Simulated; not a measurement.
# N4H8MnCl2, PBE: a self-consistent calculation at fixed positions

Program: an electronic-structure code (development build), plane waves with its own PAW datasets. The cell is a slab in vacuum. It was generated, and needn't be a real material.

## Input

Lengths are in Å, energies in eV and positions fractional. Keys for the starting density, mixing and convergence are left out.

```yaml
crystal:
  lattice:
    - [5.880656, 0.0, 0.0]
    - [0.737176, 6.044916, 0.0]
    - [0.0, 0.0, 11.174273]
  atoms:
    - { symbol: "N", position: [0.303253, 0.910278, 0.176964] }
    - { symbol: "N", position: [0.174056, 0.790647, 0.09414] }
    - { symbol: "N", position: [0.790306, 0.182108, 0.089392] }
    - { symbol: "N", position: [0.906818, 0.310928, 0.177747] }
    - { symbol: H, position: [0.37431, 0.030928, 0.123847] }
    - { symbol: H, position: [0.061966, 0.715825, 0.140592] }
    - { symbol: H, position: [0.708662, 0.062647, 0.136075] }
    - { symbol: H, position: [0.025842, 0.373271, 0.119948] }
    - { symbol: Mn, position: [0.108473, 0.108863, 0.315473] }
    - { symbol: Cl, position: [0.394563, 0.391497, 0.313628] }
    - { symbol: Cl, position: [0.831784, 0.832084, 0.316924] }
    - { symbol: H, position: [0.446028, 0.799388, 0.207936] }
    - { symbol: H, position: [0.286761, 0.654715, 0.055509] }
    - { symbol: H, position: [0.651506, 0.293834, 0.057646] }
    - { symbol: H, position: [0.806703, 0.437166, 0.201751] }
kpoints:
  mp_grid: { grid: [3, 3, 1], shift: [0.0, 0.5, 0.0] }
magnetization:
  spin_polarized: false
scf:
  occupations: { method: fermi_dirac }
  lower_state_search: "off"
hamiltonian:
  pseudopotentials: { kind: paw }
  xc: pbe
basis:
  ecutwfc: 420
```

## Result

- Free energy: -7720.5269 eV per cell, -514.7018 eV per atom (its zero depends on the PAW datasets)
- Energy extrapolated to zero smearing: -7720.3947 eV per cell
- Valence electrons: 57
- k-points at the start of the run: 5
- Spin: not polarised

Electrons near each atom are the smooth valence density's integral over a sphere (radii in Å: N 1.02, H 0.66, Mn 1.40, Cl 1.28). The spheres may overlap, only waves up to 11 Å⁻¹ are summed, and the values aren't ionic charges.

| Atom | Electrons |
|---|---|
| N 1 | 5.36 |
| N 2 | 5.42 |
| N 3 | 5.33 |
| N 4 | 5.45 |
| H 5 | 0.88 |
| H 6 | 1.02 |
| H 7 | 0.90 |
| H 8 | 0.90 |
| Mn 9 | 14.00 |
| Cl 10 | 6.15 |
| Cl 11 | 6.17 |
| H 12 | 0.87 |
| H 13 | 0.86 |
| H 14 | 0.91 |
| H 15 | 1.10 |

Long-wave Fourier components of the smooth valence density, as its integral over the cell times exp(-iG·r), in electrons:

| h k l | d, Å | Re | Im |
|---|---|---|---|
| 0 0 1 | 11.174 | 6.05 | -44.8 |
| 0 1 0 | 6.045 | 13.6 | -8.39 |
| 1 0 0 | 5.837 | 13.8 | -8.05 |
| 0 0 2 | 5.587 | -19.1 | -2.08 |
| 0 1 1 | 5.317 | -7.38 | -9.28 |
| 0 1 -1 | 5.317 | 7.44 | 12.8 |
| 1 0 1 | 5.174 | -7.08 | -9.20 |
| 1 0 -1 | 5.174 | 7.67 | 13.2 |
| 1 1 0 | 4.479 | 11.7 | -9.01 |
| 1 1 1 | 4.157 | -1.21 | -7.51 |
| 1 1 -1 | 4.157 | 17.1 | 5.91 |
| 0 1 2 | 4.103 | -1.93 | 6.78 |
| 0 1 -2 | 4.103 | -8.88 | 3.23 |
| 1 0 2 | 4.036 | -2.01 | 6.79 |

This state isn't known to be the ground state.
